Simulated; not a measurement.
# I4Sr3O2, r2SCAN: a self-consistent calculation at fixed positions

Program: an electronic-structure code (development build), plane waves with its own PAW datasets. The cell is a crystal's, with a point defect. It was generated, and needn't be a real material.

## Input

Lengths are in Å, energies in eV and positions fractional. Keys for the starting density, mixing and convergence are left out.

```yaml
crystal:
  lattice:
    - [0.04863, 0.107535, 6.523317]
    - [7.478074, 0.040545, 0.055671]
    - [3.750154, 6.248592, -3.126243]
  atoms:
    - { symbol: I, position: [0.865963, 0.275896, 0.694578] }
    - { symbol: I, position: [0.17259, 0.721051, 0.305828] }
    - { symbol: I, position: [0.652542, 0.006378, 0.289437] }
    - { symbol: I, position: [0.346016, 0.997168, 0.69558] }
    - { symbol: Sr, position: [0.419784, 0.418725, 0.818414] }
    - { symbol: Sr, position: [0.898793, 0.764413, 0.82622] }
    - { symbol: Sr, position: [0.088502, 0.253237, 0.175588] }
    - { symbol: O, position: [0.24853, 0.5074, 0.004806] }
    - { symbol: O, position: [0.760088, 0.490185, 0.016014] }
kpoints:
  mp_grid: { grid: [3, 3, 3], shift: [0.0, 0.5, 0.0] }
magnetization:
  spin_polarized: false
scf:
  occupations: { method: fermi_dirac }
  lower_state_search: "off"
hamiltonian:
  pseudopotentials: { kind: paw }
  xc: r2scan
basis:
  ecutwfc: 500
```

## Result

- Free energy: -41924.5071 eV per cell, -4658.2786 eV per atom (its zero depends on the PAW datasets)
- Energy extrapolated to zero smearing: -41924.3280 eV per cell
- Valence electrons: 110
- k-points at the start of the run: 14
- Spin: not polarised

Electrons near each atom are the smooth valence density's integral over a sphere (radii in Å: I 1.40, Sr 1.40, O 0.95). The spheres may overlap, only waves up to 11 Å⁻¹ are summed, and the values aren't ionic charges.

| Atom | Electrons |
|---|---|
| I 1 | 15.08 |
| I 2 | 15.08 |
| I 3 | 15.08 |
| I 4 | 15.09 |
| Sr 5 | 8.03 |
| Sr 6 | 8.08 |
| Sr 7 | 8.17 |
| O 8 | 5.55 |
| O 9 | 5.58 |

Long-wave Fourier components of the smooth valence density, as its integral over the cell times exp(-iG·r), in electrons:

| h k l | d, Å | Re | Im |
|---|---|---|---|
| 0 1 1 | 6.455 | -5.00 | -6.41 |
| 0 1 0 | 6.395 | 6.64 | -4.42 |
| 0 0 1 | 6.279 | 3.34 | 5.85 |
| 1 0 0 | 5.867 | 6.23 | -5.26 |
| 1 0 -1 | 5.709 | 5.80 | 3.85 |
| 1 1 0 | 4.950 | 0.88 | 3.87 |
| 1 -1 -1 | 4.879 | -1.07 | -8.84 |
| 1 1 1 | 3.950 | 18.3 | 5.02 |
| 1 -1 0 | 3.887 | -24.5 | 3.30 |
| 1 1 -1 | 3.827 | -24.8 | 2.43 |
| 1 -1 -2 | 3.819 | 17.0 | -8.76 |
| 0 2 1 | 3.739 | -7.07 | 4.80 |
| 0 1 2 | 3.669 | -45.3 | -1.72 |
| 0 1 -1 | 3.636 | -31.1 | 2.14 |

This state isn't known to be the ground state.
